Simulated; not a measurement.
# S3Rh3Ca3, PBE: a self-consistent calculation at fixed positions

Program: an electronic-structure code (development build), plane waves with its own PAW datasets. The cell is a known structure type with other elements put in, at an estimated volume. It was generated, and needn't be a real material.

## Input

Lengths are in Å, energies in eV and positions fractional. Keys for the starting density, mixing and convergence are left out.

```yaml
crystal:
  lattice:
    - [3.769646, 6.529216, 0.0]
    - [-3.769646, 6.529216, 0.0]
    - [0.0, 0.0, 3.691122]
  atoms:
    - { symbol: S, position: [0.7349, 0.2651, 0.5] }
    - { symbol: S, position: [0.2651, 0.0, 0.5] }
    - { symbol: S, position: [0.0, 0.7349, 0.5] }
    - { symbol: Rh, position: [0.3333, 0.3334, 0.5] }
    - { symbol: Rh, position: [0.6667, 0.6666, 0.5] }
    - { symbol: Ca, position: [0.40225, 0.59775, 0.0] }
    - { symbol: Ca, position: [0.59775, 0.0, 0.0] }
    - { symbol: Ca, position: [0.0, 0.40225, 0.0] }
    - { symbol: Rh, position: [0.0, 0.0, 0.0] }
kpoints:
  mp_grid: { grid: [3, 3, 5], shift: [0.0, 0.0, 0.5] }
magnetization:
  spin_polarized: false
scf:
  occupations: { method: fermi_dirac }
  lower_state_search: "off"
hamiltonian:
  pseudopotentials: { kind: paw }
  xc: pbe
basis:
  ecutwfc: 420
```

## Result

- Free energy: -27371.0634 eV per cell, -3041.2293 eV per atom (its zero depends on the PAW datasets)
- Energy extrapolated to zero smearing: -27370.9515 eV per cell
- Valence electrons: 99
- k-points at the start of the run: 12
- Spin: not polarised

Electrons near each atom are the smooth valence density's integral over a sphere (radii in Å: S 1.32, Rh 1.40, Ca 1.40). The spheres may overlap, only waves up to 11 Å⁻¹ are summed, and the values aren't ionic charges.

| Atom | Electrons |
|---|---|
| S 1 | 5.17 |
| S 2 | 5.17 |
| S 3 | 5.17 |
| Rh 4 | 16.13 |
| Rh 5 | 16.13 |
| Ca 6 | 8.51 |
| Ca 7 | 8.51 |
| Ca 8 | 8.51 |
| Rh 9 | 15.99 |

Long-wave Fourier components of the smooth valence density, as its integral over the cell times exp(-iG·r), in electrons:

| h k l | d, Å | Re | Im |
|---|---|---|---|
| 0 1 0 | 6.529 | -1.39 | 0.00 |
| 1 1 0 | 6.529 | -1.37 | 0.00 |
| 1 0 0 | 6.529 | -1.37 | 0.00 |
| 1 2 0 | 3.770 | 25.1 | 6.15 |
| 1 -1 0 | 3.770 | 25.1 | 6.15 |
| 2 1 0 | 3.770 | 25.1 | -6.15 |
| 0 0 1 | 3.691 | -3.19 | 0.00 |
| 0 2 0 | 3.265 | 7.07 | 0.00 |
| 2 2 0 | 3.265 | 7.04 | 0.00 |
| 2 0 0 | 3.265 | 7.04 | 0.00 |
| 0 1 1 | 3.213 | 16.6 | 0.00 |
| 0 1 -1 | 3.213 | 16.6 | 0.00 |
| 1 0 1 | 3.213 | 16.6 | 0.00 |
| 1 0 -1 | 3.213 | 16.6 | 0.00 |

This state isn't known to be the ground state.
